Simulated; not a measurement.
# O7K6Bi2, revPBE: a self-consistent calculation at fixed positions

Program: an electronic-structure code (development build), plane waves with its own PAW datasets. The cell is a crystal's, with a point defect. It was generated, and needn't be a real material.

## Input

Lengths are in Å, energies in eV and positions fractional. Keys for the starting density, mixing and convergence are left out.

```yaml
crystal:
  lattice:
    - [6.441441, 0.045521, -0.124057]
    - [-1.710403, 6.271769, 0.207205]
    - [-1.015434, -1.635396, 7.298599]
  atoms:
    - { symbol: O, position: [0.990216, 0.903119, 0.771531] }
    - { symbol: K, position: [0.162141, 0.771772, 0.167748] }
    - { symbol: K, position: [0.825567, 0.227026, 0.833863] }
    - { symbol: O, position: [0.182521, 0.554305, 0.431275] }
    - { symbol: O, position: [0.817211, 0.444096, 0.576455] }
    - { symbol: O, position: [0.766727, 0.473476, 0.143893] }
    - { symbol: O, position: [0.236665, 0.515835, 0.86224] }
    - { symbol: Bi, position: [0.842228, 0.295183, 0.31073] }
    - { symbol: Bi, position: [0.151876, 0.697237, 0.689543] }
    - { symbol: K, position: [0.345238, 0.218934, 0.533929] }
    - { symbol: K, position: [0.64914, 0.775146, 0.454001] }
    - { symbol: O, position: [0.550959, 0.042801, 0.274713] }
    - { symbol: O, position: [0.450483, 0.944443, 0.739055] }
    - { symbol: K, position: [0.327298, 0.219226, 0.023166] }
    - { symbol: K, position: [0.676002, 0.772274, 0.975214] }
kpoints:
  mp_grid: { grid: [3, 3, 3], shift: [0.0, 0.0, 0.5] }
magnetization:
  spin_polarized: false
scf:
  occupations: { method: fermi_dirac }
  lower_state_search: "off"
hamiltonian:
  pseudopotentials: { kind: paw }
  xc: revpbe
basis:
  ecutwfc: 420
```

## Result

- Free energy: -38042.5000 eV per cell, -2536.1667 eV per atom (its zero depends on the PAW datasets)
- Energy extrapolated to zero smearing: -38042.4996 eV per cell
- Valence electrons: 126
- k-points at the start of the run: 14
- Spin: not polarised

Electrons near each atom are the smooth valence density's integral over a sphere (radii in Å: O 0.95, K 1.40, Bi 1.40). The spheres may overlap, only waves up to 11 Å⁻¹ are summed, and the values aren't ionic charges.

| Atom | Electrons |
|---|---|
| O 1 | 5.64 |
| K 2 | 7.90 |
| K 3 | 7.92 |
| O 4 | 5.63 |
| O 5 | 5.62 |
| O 6 | 5.71 |
| O 7 | 5.65 |
| Bi 8 | 13.20 |
| Bi 9 | 13.23 |
| K 10 | 7.87 |
| K 11 | 7.89 |
| O 12 | 5.64 |
| O 13 | 5.61 |
| K 14 | 7.89 |
| K 15 | 7.89 |

Long-wave Fourier components of the smooth valence density, as its integral over the cell times exp(-iG·r), in electrons:

| h k l | d, Å | Re | Im |
|---|---|---|---|
| 0 0 1 | 7.320 | -5.12 | 5.46 |
| 0 1 0 | 6.170 | -6.71 | 3.17 |
| 1 0 0 | 6.101 | 6.14 | 1.00 |
| 0 1 -1 | 5.237 | 18.4 | -3.39 |
| 1 0 -1 | 5.229 | -16.8 | -5.57 |
| 1 -1 0 | 5.131 | -29.0 | -2.80 |
| 0 1 1 | 4.328 | -7.05 | 4.25 |
| 1 0 1 | 4.284 | 12.9 | 5.64 |
| 1 -1 -1 | 4.220 | 12.7 | -5.33 |
| 1 -1 1 | 4.183 | 8.62 | 3.47 |
| 1 1 0 | 3.827 | -4.41 | 3.11 |
| 1 1 -1 | 3.793 | 14.5 | -3.35 |
| 0 0 2 | 3.660 | -8.54 | 3.07 |
| 1 0 -2 | 3.458 | -4.23 | -1.03 |

This state isn't known to be the ground state.
